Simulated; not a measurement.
# C2NAsH6, r2SCAN: a self-consistent calculation at fixed positions

Program: an electronic-structure code (development build), plane waves with its own PAW datasets. The system is an isolated atom, molecule or cluster in a periodic box.

## Input

Lengths are in Å, energies in eV and positions fractional. Keys for the starting density, mixing and convergence are left out.

```yaml
crystal:
  lattice:
    - [13.637453, 0.0, 0.0]
    - [0.0, 13.792374, 0.0]
    - [0.0, 0.0, 16.404347]
  atoms:
    - { symbol: C, position: [0.522036811, 0.458233863, 0.430320115] }
    - { symbol: "N", position: [0.513881054, 0.456788638, 0.517327382] }
    - { symbol: As, position: [0.582089293, 0.515231038, 0.583352824] }
    - { symbol: C, position: [0.481645713, 0.547652568, 0.399702188] }
    - { symbol: H, position: [0.604020179, 0.458138915, 0.415198538] }
    - { symbol: H, position: [0.491869105, 0.391532012, 0.400867885] }
    - { symbol: H, position: [0.55738142, 0.512999285, 0.670809434] }
    - { symbol: H, position: [0.395979821, 0.535764847, 0.400136641] }
    - { symbol: H, position: [0.503461446, 0.608467988, 0.426198753] }
    - { symbol: H, position: [0.49826648, 0.550093715, 0.329190566] }
kpoints:
  mp_grid: { grid: [1, 1, 1], shift: [0.0, 0.0, 0.0] }
magnetization:
  spin_polarized: false
scf:
  occupations: { method: fermi_dirac }
  lower_state_search: "off"
hamiltonian:
  pseudopotentials: { kind: paw }
  xc: r2scan
basis:
  ecutwfc: 500
```

## Result

- Free energy: -5845.8009 eV per cell, -584.5801 eV per atom (its zero depends on the PAW datasets)
- Energy extrapolated to zero smearing: -5845.8007 eV per cell
- Valence electrons: 34
- k-points at the start of the run: 1
- Spin: not polarised

Electrons near each atom are the smooth valence density's integral over a sphere (radii in Å: C 1.06, N 1.02, As 1.40, H 0.66). The spheres may overlap, only waves up to 11 Å⁻¹ are summed, and the values aren't ionic charges.

| Atom | Electrons |
|---|---|
| C 1 | 4.82 |
| N 2 | 5.26 |
| As 3 | 14.86 |
| C 4 | 4.70 |
| H 5 | 0.84 |
| H 6 | 0.86 |
| H 7 | 0.74 |
| H 8 | 0.78 |
| H 9 | 1.01 |
| H 10 | 0.78 |

Long-wave Fourier components of the smooth valence density, as its integral over the cell times exp(-iG·r), in electrons:

| h k l | d, Å | Re | Im |
|---|---|---|---|
| 0 0 1 | 16.404 | -28.7 | 1.87 |
| 0 1 0 | 13.792 | -32.1 | 0.53 |
| 1 0 0 | 13.637 | -30.7 | 8.01 |
| 0 1 1 | 10.557 | 27.0 | -2.29 |
| 0 1 -1 | 10.557 | 27.3 | 2.15 |
| 1 0 1 | 10.487 | 22.0 | -7.93 |
| 1 0 -1 | 10.487 | 29.9 | -5.76 |
| 1 1 0 | 9.697 | 28.8 | -8.11 |
| 1 -1 0 | 9.697 | 29.1 | -7.45 |
| 1 1 1 | 8.348 | -20.5 | 7.37 |
| 1 1 -1 | 8.348 | -28.3 | 5.74 |
| 1 -1 1 | 8.348 | -20.8 | 8.81 |
| 1 -1 -1 | 8.348 | -28.4 | 4.66 |
| 0 0 2 | 8.202 | 15.9 | -3.52 |

This state isn't known to be the ground state.
